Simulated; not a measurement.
# H3LiEu, PBE: a self-consistent calculation at fixed positions

Program: an electronic-structure code (development build), plane waves with its own PAW datasets. The cell matches entry 1521435 of the Crystallography Open Database, at 1.001 times its volume per atom.

## Input

Lengths are in Å, energies in eV and positions fractional. Keys for the starting density, mixing and convergence are left out.

```yaml
crystal:
  lattice:
    - [3.788397, 0.0, 0.0]
    - [0.0, 3.788397, 0.0]
    - [0.0, 0.0, 3.788397]
  atoms:
    - { symbol: H, position: [0.5, 0.0, 0.0] }
    - { symbol: H, position: [0.0, 0.5, 0.0] }
    - { symbol: H, position: [0.0, 0.0, 0.5] }
    - { symbol: Li, position: [0.0, 0.0, 0.0] }
    - { symbol: Eu, position: [0.5, 0.5, 0.5] }
kpoints:
  mp_grid: { grid: [5, 5, 5], shift: [0.0, 0.0, 0.0] }
magnetization:
  spin_polarized: false
scf:
  occupations: { method: fermi_dirac }
  lower_state_search: "off"
hamiltonian:
  pseudopotentials: { kind: paw }
  xc: pbe
basis:
  ecutwfc: 420
```

## Result

- Free energy: -9014.5185 eV per cell, -1802.9037 eV per atom (its zero depends on the PAW datasets)
- Energy extrapolated to zero smearing: -9014.1429 eV per cell
- Valence electrons: 23
- k-points at the start of the run: 10
- Spin: not polarised

Electrons near each atom are the smooth valence density's integral over a sphere (radii in Å: H 0.66, Li 1.40, Eu 1.40). The spheres may overlap, only waves up to 11 Å⁻¹ are summed, and the values aren't ionic charges.

| Atom | Electrons |
|---|---|
| H 1 | 0.64 |
| H 2 | 0.64 |
| H 3 | 0.64 |
| Li 4 | 3.13 |
| Eu 5 | 14.72 |

Long-wave Fourier components of the smooth valence density, as its integral over the cell times exp(-iG·r), in electrons:

| h k l | d, Å | Re | Im |
|---|---|---|---|
| 0 0 1 | 3.788 | -8.52 | 0.00 |
| 0 1 0 | 3.788 | -8.52 | 0.00 |
| 1 0 0 | 3.788 | -8.52 | 0.00 |
| 0 1 1 | 2.679 | 9.78 | 0.00 |
| 0 1 -1 | 2.679 | 9.78 | 0.00 |
| 1 0 1 | 2.679 | 9.78 | 0.00 |
| 1 0 -1 | 2.679 | 9.78 | 0.00 |
| 1 1 0 | 2.679 | 9.78 | 0.00 |
| 1 -1 0 | 2.679 | 9.78 | 0.00 |
| 1 1 1 | 2.187 | -6.87 | 0.00 |
| 1 1 -1 | 2.187 | -6.87 | 0.00 |
| 1 -1 1 | 2.187 | -6.87 | 0.00 |
| 1 -1 -1 | 2.187 | -6.87 | 0.00 |
| 0 0 2 | 1.894 | 8.16 | 0.00 |

This state isn't known to be the ground state.
